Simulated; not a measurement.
# Ni4Te2, a composed functional: a self-consistent calculation at fixed positions

Program: an electronic-structure code (development build), plane waves with its own PAW datasets. The cell is a known structure type with other elements put in, at an estimated volume. It was generated, and needn't be a real material.

## Input

Lengths are in Å, energies in eV and positions fractional. Keys for the starting density, mixing and convergence are left out.

```yaml
crystal:
  lattice:
    - [0.0, 3.74931, 3.74931]
    - [3.74931, 0.0, 3.74931]
    - [3.74931, 3.74931, 0.0]
  atoms:
    - { symbol: Ni, position: [0.625, 0.625, 0.625] }
    - { symbol: Ni, position: [0.125, 0.625, 0.625] }
    - { symbol: Ni, position: [0.625, 0.625, 0.125] }
    - { symbol: Ni, position: [0.625, 0.125, 0.625] }
    - { symbol: Te, position: [0.0, 0.0, 0.0] }
    - { symbol: Te, position: [0.25, 0.25, 0.25] }
kpoints:
  mp_grid: { grid: [4, 4, 4], shift: [0.0, 0.0, 0.0] }
magnetization:
  spin_polarized: false
scf:
  occupations: { method: gaussian, width: 0.0326 }
  lower_state_search: "off"
hamiltonian:
  pseudopotentials: { kind: paw }
  xc: { exchange: r2scan, correlation: pbe }
basis:
  ecutwfc: 500
```

## Result

- Free energy: -37363.3940 eV per cell, -6227.2323 eV per atom (its zero depends on the PAW datasets)
- Energy extrapolated to zero smearing: -37363.3850 eV per cell
- Valence electrons: 104
- k-points at the start of the run: 8
- Spin: not polarised

Electrons near each atom are the smooth valence density's integral over a sphere (radii in Å: Ni 1.38, Te 1.40). The spheres may overlap, only waves up to 11 Å⁻¹ are summed, and the values aren't ionic charges.

| Atom | Electrons |
|---|---|
| Ni 1 | 17.38 |
| Ni 2 | 17.38 |
| Ni 3 | 17.38 |
| Ni 4 | 17.38 |
| Te 5 | 14.06 |
| Te 6 | 14.06 |

Long-wave Fourier components of the smooth valence density, as its integral over the cell times exp(-iG·r), in electrons:

| h k l | d, Å | Re | Im |
|---|---|---|---|
| 0 0 1 | 4.329 | -10.1 | 10.1 |
| 0 1 0 | 4.329 | -10.1 | 10.1 |
| 1 0 0 | 4.329 | -10.1 | 10.1 |
| 1 1 1 | 4.329 | -10.1 | -10.1 |
| 0 1 -1 | 2.651 | 16.6 | 0.00 |
| 1 0 -1 | 2.651 | 16.6 | 0.00 |
| 1 1 2 | 2.651 | 16.6 | 0.00 |
| 1 2 1 | 2.651 | 16.6 | 0.00 |
| 1 -1 0 | 2.651 | 16.6 | 0.00 |
| 2 1 1 | 2.651 | 16.6 | 0.00 |
| 0 1 2 | 2.261 | 23.3 | 23.3 |
| 0 2 1 | 2.261 | 23.3 | 23.3 |
| 1 0 2 | 2.261 | 23.3 | 23.3 |
| 1 1 -1 | 2.261 | 23.3 | -23.3 |

This state isn't known to be the ground state.
